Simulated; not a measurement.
# Lu2Si2O7, PBE: a self-consistent calculation at fixed positions

Program: an electronic-structure code (development build), plane waves with its own PAW datasets. The cell matches entry 8100597 of the Crystallography Open Database, at 0.999 times its volume per atom.

## Input

Lengths are in Å, energies in eV and positions fractional. Keys for the starting density, mixing and convergence are left out.

```yaml
crystal:
  lattice:
    - [3.380355, 4.416658, 0.0]
    - [3.380355, -4.416658, 0.0]
    - [0.978543, 0.0, -4.607641]
  atoms:
    - { symbol: Lu, position: [0.30718, 0.69282, 0.0] }
    - { symbol: Lu, position: [0.69282, 0.30718, 0.0] }
    - { symbol: Si, position: [0.2196, 0.2196, 0.5879] }
    - { symbol: Si, position: [0.7804, 0.7804, 0.4121] }
    - { symbol: O, position: [0.0, 0.0, 0.5] }
    - { symbol: O, position: [0.3832, 0.3832, 0.2844] }
    - { symbol: O, position: [0.6168, 0.6168, 0.7156] }
    - { symbol: O, position: [0.3877, 0.0857, 0.78] }
    - { symbol: O, position: [0.9143, 0.6123, 0.22] }
    - { symbol: O, position: [0.6123, 0.9143, 0.22] }
    - { symbol: O, position: [0.0857, 0.3877, 0.78] }
kpoints:
  mp_grid: { grid: [4, 4, 4], shift: [0.5, 0.5, 0.5] }
magnetization:
  spin_polarized: false
scf:
  occupations: { method: fermi_dirac }
  lower_state_search: "off"
hamiltonian:
  pseudopotentials: { kind: paw }
  xc: pbe
basis:
  ecutwfc: 420
```

## Result

- Free energy: -34726.2089 eV per cell, -3156.9281 eV per atom (its zero depends on the PAW datasets)
- Energy extrapolated to zero smearing: -34726.2089 eV per cell
- Valence electrons: 100
- k-points at the start of the run: 20
- Spin: not polarised

Electrons near each atom are the smooth valence density's integral over a sphere (radii in Å: Lu 1.40, Si 1.40, O 0.95). The spheres may overlap, only waves up to 11 Å⁻¹ are summed, and the values aren't ionic charges.

| Atom | Electrons |
|---|---|
| Lu 1 | 23.07 |
| Lu 2 | 23.07 |
| Si 3 | 7.31 |
| Si 4 | 7.31 |
| O 5 | 5.99 |
| O 6 | 5.91 |
| O 7 | 5.91 |
| O 8 | 5.88 |
| O 9 | 5.88 |
| O 10 | 5.88 |
| O 11 | 5.88 |

Long-wave Fourier components of the smooth valence density, as its integral over the cell times exp(-iG·r), in electrons:

| h k l | d, Å | Re | Im |
|---|---|---|---|
| 0 1 0 | 5.294 | -15.9 | 0.00 |
| 1 0 0 | 5.294 | -15.9 | 0.00 |
| 0 0 1 | 4.608 | 34.2 | 0.00 |
| 1 -1 0 | 4.417 | -17.5 | 0.00 |
| 0 1 1 | 3.803 | -10.8 | 0.00 |
| 1 0 1 | 3.803 | -10.8 | 0.00 |
| 1 1 0 | 3.307 | 20.6 | 0.00 |
| 0 1 -1 | 3.220 | -21.7 | 0.00 |
| 1 0 -1 | 3.220 | -21.7 | 0.00 |
| 1 -1 1 | 3.188 | -36.5 | 0.00 |
| 1 -1 -1 | 3.188 | -36.5 | 0.00 |
| 1 1 1 | 2.998 | 39.9 | 0.00 |
| 1 -2 0 | 2.690 | 25.2 | 0.00 |
| 2 -1 0 | 2.690 | 25.2 | 0.00 |

This state isn't known to be the ground state.
